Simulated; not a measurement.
# TlCl, r2SCAN: a self-consistent calculation at fixed positions

Program: an electronic-structure code (development build), plane waves with its own PAW datasets. The cell is a known structure type with other elements put in, at an estimated volume. It was generated, and needn't be a real material.

## Input

Lengths are in Å, energies in eV and positions fractional. Keys for the starting density, mixing and convergence are left out.

```yaml
crystal:
  lattice:
    - [3.843684, 0.0, 0.0]
    - [0.0, 3.843684, 0.0]
    - [0.0, 0.0, 3.843684]
  atoms:
    - { symbol: Tl, position: [0.0, 0.0, 0.0] }
    - { symbol: Cl, position: [0.5, 0.5, 0.5] }
kpoints:
  mp_grid: { grid: [5, 5, 5], shift: [0.5, 0.5, 0.5] }
magnetization:
  spin_polarized: false
scf:
  occupations: { method: cold, width: 0.1109 }
  lower_state_search: "off"
hamiltonian:
  pseudopotentials: { kind: paw }
  xc: r2scan
basis:
  ecutwfc: 500
```

## Result

- Free energy: -12544.4554 eV per cell, -6272.2277 eV per atom (its zero depends on the PAW datasets)
- Energy extrapolated to zero smearing: -12544.4554 eV per cell
- Valence electrons: 20
- k-points at the start of the run: 10
- Spin: not polarised

Electrons near each atom are the smooth valence density's integral over a sphere (radii in Å: Tl 1.40, Cl 1.28). The spheres may overlap, only waves up to 11 Å⁻¹ are summed, and the values aren't ionic charges.

| Atom | Electrons |
|---|---|
| Tl 1 | 11.12 |
| Cl 2 | 6.18 |

Long-wave Fourier components of the smooth valence density, as its integral over the cell times exp(-iG·r), in electrons:

| h k l | d, Å | Re | Im |
|---|---|---|---|
| 0 0 1 | 3.844 | 3.87 | 0.00 |
| 0 1 0 | 3.844 | 3.87 | 0.00 |
| 1 0 0 | 3.844 | 3.87 | 0.00 |
| 0 1 1 | 2.718 | 9.23 | 0.00 |
| 0 1 -1 | 2.718 | 9.23 | 0.00 |
| 1 0 1 | 2.718 | 9.23 | 0.00 |
| 1 0 -1 | 2.718 | 9.23 | 0.00 |
| 1 1 0 | 2.718 | 9.23 | 0.00 |
| 1 -1 0 | 2.718 | 9.23 | 0.00 |
| 1 1 1 | 2.219 | 2.82 | 0.00 |
| 1 1 -1 | 2.219 | 2.82 | 0.00 |
| 1 -1 1 | 2.219 | 2.82 | 0.00 |
| 1 -1 -1 | 2.219 | 2.82 | 0.00 |
| 0 0 2 | 1.922 | 4.72 | 0.00 |

This state isn't known to be the ground state.
